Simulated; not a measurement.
# Mn2ScCa5N6O, r2SCAN: a self-consistent calculation at fixed positions

Program: an electronic-structure code (development build), plane waves with its own PAW datasets. The cell is a crystal's, with a point defect. It was generated, and needn't be a real material.

## Input

Lengths are in Å, energies in eV and positions fractional. Keys for the starting density, mixing and convergence are left out.

```yaml
crystal:
  lattice:
    - [4.4071, 2.563579, 2.983634]
    - [-4.609474, 2.712066, 3.152871]
    - [0.027406, -5.330441, 3.114161]
  atoms:
    - { symbol: Mn, position: [0.376346, 0.372728, 0.387884] }
    - { symbol: Mn, position: [0.653285, 0.617786, 0.621406] }
    - { symbol: Sc, position: [0.227484, 0.353949, 0.885419] }
    - { symbol: Ca, position: [0.904657, 0.188877, 0.36023] }
    - { symbol: Ca, position: [0.350124, 0.887515, 0.198286] }
    - { symbol: Ca, position: [0.79656, 0.648978, 0.123506] }
    - { symbol: Ca, position: [0.108147, 0.774593, 0.624213] }
    - { symbol: Ca, position: [0.652759, 0.088681, 0.774746] }
    - { symbol: "N", position: [0.513453, 0.265495, 0.144576] }
    - { symbol: "N", position: [0.175174, 0.546668, 0.277529] }
    - { symbol: "N", position: [0.295969, 0.139675, 0.525262] }
    - { symbol: "N", position: [0.431548, 0.723584, 0.850875] }
    - { symbol: "N", position: [0.841065, 0.444515, 0.739351] }
    - { symbol: "N", position: [0.70497, 0.853074, 0.456548] }
    - { symbol: O, position: [0.02478, 0.007006, 0.986385] }
kpoints:
  mp_grid: { grid: [3, 3, 3], shift: [0.5, 0.5, 0.0] }
magnetization:
  spin_polarized: false
scf:
  occupations: { method: fermi_dirac }
  lower_state_search: "off"
hamiltonian:
  pseudopotentials: { kind: paw }
  xc: r2scan
basis:
  ecutwfc: 500
```

## Result

- Free energy: -21948.3489 eV per cell, -1463.2233 eV per atom (its zero depends on the PAW datasets)
- Energy extrapolated to zero smearing: -21948.2243 eV per cell
- Valence electrons: 127
- k-points at the start of the run: 14
- Spin: not polarised

Electrons near each atom are the smooth valence density's integral over a sphere (radii in Å: Mn 1.40, Sc 1.40, Ca 1.40, N 1.02, O 0.95). The spheres may overlap, only waves up to 11 Å⁻¹ are summed, and the values aren't ionic charges.

| Atom | Electrons |
|---|---|
| Mn 1 | 15.66 |
| Mn 2 | 15.32 |
| Sc 3 | 9.29 |
| Ca 4 | 8.51 |
| Ca 5 | 8.65 |
| Ca 6 | 8.50 |
| Ca 7 | 8.61 |
| Ca 8 | 8.58 |
| N 9 | 4.78 |
| N 10 | 4.84 |
| N 11 | 4.85 |
| N 12 | 4.72 |
| N 13 | 4.85 |
| N 14 | 4.84 |
| O 15 | 5.58 |

Long-wave Fourier components of the smooth valence density, as its integral over the cell times exp(-iG·r), in electrons:

| h k l | d, Å | Re | Im |
|---|---|---|---|
| 0 1 0 | 6.112 | -10.6 | 0.04 |
| 0 0 1 | 6.072 | -13.3 | 0.74 |
| 1 0 0 | 5.822 | -11.2 | -2.66 |
| 0 1 -1 | 4.642 | 15.0 | 1.11 |
| 1 0 -1 | 4.510 | 18.1 | -3.98 |
| 1 -1 0 | 4.504 | 18.4 | -1.47 |
| 0 1 1 | 4.037 | -0.70 | -1.65 |
| 1 1 0 | 3.976 | -4.80 | 1.77 |
| 1 0 1 | 3.950 | -4.58 | -2.54 |
| 1 1 -1 | 3.641 | -7.71 | -1.66 |
| 1 -1 1 | 3.618 | -9.47 | -0.26 |
| 1 -1 -1 | 3.617 | -9.24 | 2.61 |
| 1 1 1 | 3.082 | 6.49 | -2.34 |
| 0 2 0 | 3.056 | -6.91 | -1.69 |

This state isn't known to be the ground state.
